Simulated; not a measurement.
# Sc2Ru4, a composed functional: a self-consistent calculation at fixed positions

Program: an electronic-structure code (development build), plane waves with its own PAW datasets. The cell is a crystal's, with a point defect. It was generated, and needn't be a real material.

## Input

Lengths are in Å, energies in eV and positions fractional. Keys for the starting density, mixing and convergence are left out.

```yaml
crystal:
  lattice:
    - [0.006676, 3.668807, 3.664021]
    - [3.656302, 0.002356, 3.668341]
    - [3.646879, 3.663704, 0.011779]
  atoms:
    - { symbol: Sc, position: [0.648424, 0.613706, 0.636801] }
    - { symbol: Ru, position: [0.129093, 0.600732, 0.629632] }
    - { symbol: Ru, position: [0.647294, 0.617304, 0.105457] }
    - { symbol: Ru, position: [0.606359, 0.129172, 0.65509] }
    - { symbol: Ru, position: [0.984422, 0.961983, 0.042185] }
    - { symbol: Sc, position: [0.293728, 0.212467, 0.254377] }
kpoints:
  mp_grid: { grid: [4, 4, 4], shift: [0.5, 0.0, 0.5] }
magnetization:
  spin_polarized: false
scf:
  occupations: { method: gaussian, width: 0.0142 }
  lower_state_search: "off"
hamiltonian:
  pseudopotentials: { kind: paw }
  xc: { exchange: { rpw86: 0.16, pbe: 0.84 }, correlation: lda }
basis:
  ecutwfc: 420
```

## Result

- Free energy: -28059.8248 eV per cell, -4676.6375 eV per atom (its zero depends on the PAW datasets)
- Energy extrapolated to zero smearing: -28059.8244 eV per cell
- Valence electrons: 86
- k-points at the start of the run: 32
- Spin: not polarised

Electrons near each atom are the smooth valence density's integral over a sphere (radii in Å: Sc 1.40, Ru 1.40). The spheres may overlap, only waves up to 11 Å⁻¹ are summed, and the values aren't ionic charges.

| Atom | Electrons |
|---|---|
| Sc 1 | 10.27 |
| Ru 2 | 15.41 |
| Ru 3 | 15.42 |
| Ru 4 | 15.41 |
| Ru 5 | 14.93 |
| Sc 6 | 9.62 |

Long-wave Fourier components of the smooth valence density, as its integral over the cell times exp(-iG·r), in electrons:

| h k l | d, Å | Re | Im |
|---|---|---|---|
| 1 1 1 | 4.232 | -6.37 | -12.5 |
| 0 1 0 | 4.228 | -2.85 | 7.03 |
| 1 0 0 | 4.221 | -3.37 | 8.54 |
| 0 0 1 | 4.214 | 0.70 | 6.42 |
| 1 0 1 | 3.665 | 2.47 | 4.33 |
| 1 1 0 | 3.660 | -0.76 | 7.83 |
| 0 1 1 | 3.648 | 5.99 | 1.65 |
| 2 1 1 | 2.592 | 16.4 | -0.09 |
| 1 2 1 | 2.590 | 15.9 | 7.74 |
| 0 1 -1 | 2.587 | 9.80 | 7.09 |
| 1 -1 0 | 2.587 | 10.2 | -6.39 |
| 1 1 2 | 2.585 | 16.3 | -3.92 |
| 1 0 -1 | 2.578 | 10.2 | 5.86 |
| 2 1 2 | 2.211 | 12.8 | -12.9 |

This state isn't known to be the ground state.
